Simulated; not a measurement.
# Ni2C2O6, PBE +U: a self-consistent calculation at fixed positions

Program: an electronic-structure code (development build), plane waves with its own PAW datasets. The cell is a slab in vacuum. It was generated, and needn't be a real material.

## Input

Lengths are in Å, energies in eV and positions fractional. Keys for the starting density, mixing and convergence are left out.

```yaml
crystal:
  lattice:
    - [4.638481, 0.0, 0.0]
    - [-2.316078, -4.05654, 0.0]
    - [0.0, 0.0, 20.75949968]
  atoms:
    - { symbol: Ni, position: [0.064938, 0.843236, 0.48108953], spin: 2.0 }
    - { symbol: Ni, position: [0.76331, 0.167957, 0.5905489], spin: -2.0 }
    - { symbol: C, position: [0.777184, 0.205269, 0.41356438] }
    - { symbol: C, position: [0.408674, 0.538054, 0.53720381] }
    - { symbol: O, position: [0.748608, 0.452021, 0.41613716] }
    - { symbol: O, position: [0.063396, 0.192559, 0.41333447] }
    - { symbol: O, position: [0.50656, 0.94776, 0.4094511] }
    - { symbol: O, position: [0.47592, 0.237209, 0.53478834] }
    - { symbol: O, position: [0.122448, 0.497805, 0.53216343] }
    - { symbol: O, position: [0.746359, 0.811463, 0.53446348] }
kpoints:
  mp_grid: { grid: [5, 5, 1], shift: [0.5, 0.0, 0.0] }
magnetization:
  spin_polarized: true
scf:
  occupations: { method: fermi_dirac }
hamiltonian:
  pseudopotentials: { kind: paw }
  xc: pbe
  hubbard:
    sites: [{ species: Ni, l: d, u_eff: 5.41 }]
    projectors: all-electron-ortho-atomic
efield:
  axis: 3
  dipole_correction: true
basis:
  ecutwfc: 420
```

## Result

- Free energy: -15573.3121 eV per cell, -1557.3312 eV per atom (its zero depends on the PAW datasets)
- Energy extrapolated to zero smearing: -15573.2923 eV per cell
- Valence electrons: 80
- k-points at the start of the run: 13
- Spin: collinear
- Total spin moment of the cell: about 0.0 μB

Electrons near each atom are the smooth valence density's integral over a sphere (radii in Å: Ni 1.38, C 1.06, O 0.95). The spheres may overlap, only waves up to 11 Å⁻¹ are summed, and the values aren't ionic charges. The spin moments are the program's own, from other spheres that don't overlap.

| Atom | Electrons | Spin moment, μB |
|---|---|---|
| Ni 1 | 17.57 | 1.59 |
| Ni 2 | 17.58 | -0.90 |
| C 3 | 6.17 | 0.01 |
| C 4 | 4.83 | 0.01 |
| O 5 | 5.95 | -0.12 |
| O 6 | 5.75 | -0.14 |
| O 7 | 5.88 | -0.21 |
| O 8 | 5.65 | 0.03 |
| O 9 | 5.98 | 0.02 |
| O 10 | 5.83 | 0.01 |

Long-wave Fourier components of the smooth valence density, as the integral over the cell of the density times exp(-iG·r), in electrons:

| h k l | d, Å | Re | Im |
|---|---|---|---|
| 0 0 1 | 20.759 | -72.7 | 0.74 |
| 0 0 2 | 10.380 | 53.4 | -1.66 |
| 0 0 3 | 6.920 | -28.4 | 2.83 |
| 0 0 4 | 5.190 | 5.14 | -4.04 |
| 0 0 5 | 4.152 | 10.2 | 4.92 |
| 0 1 0 | 4.056 | 13.0 | -7.69 |
| 1 0 0 | 4.028 | 11.2 | 14.4 |
| 1 -1 0 | 4.026 | -11.6 | -2.07 |
| 0 1 1 | 3.981 | -6.46 | 5.23 |
| 0 1 -1 | 3.981 | -16.3 | 4.16 |
| 1 0 1 | 3.954 | -16.8 | -13.0 |
| 1 0 -1 | 3.954 | -5.29 | -9.48 |
| 1 -1 1 | 3.952 | 3.23 | 0.00 |
| 1 -1 -1 | 3.952 | 14.7 | 7.33 |

This state isn't known to be the ground state.
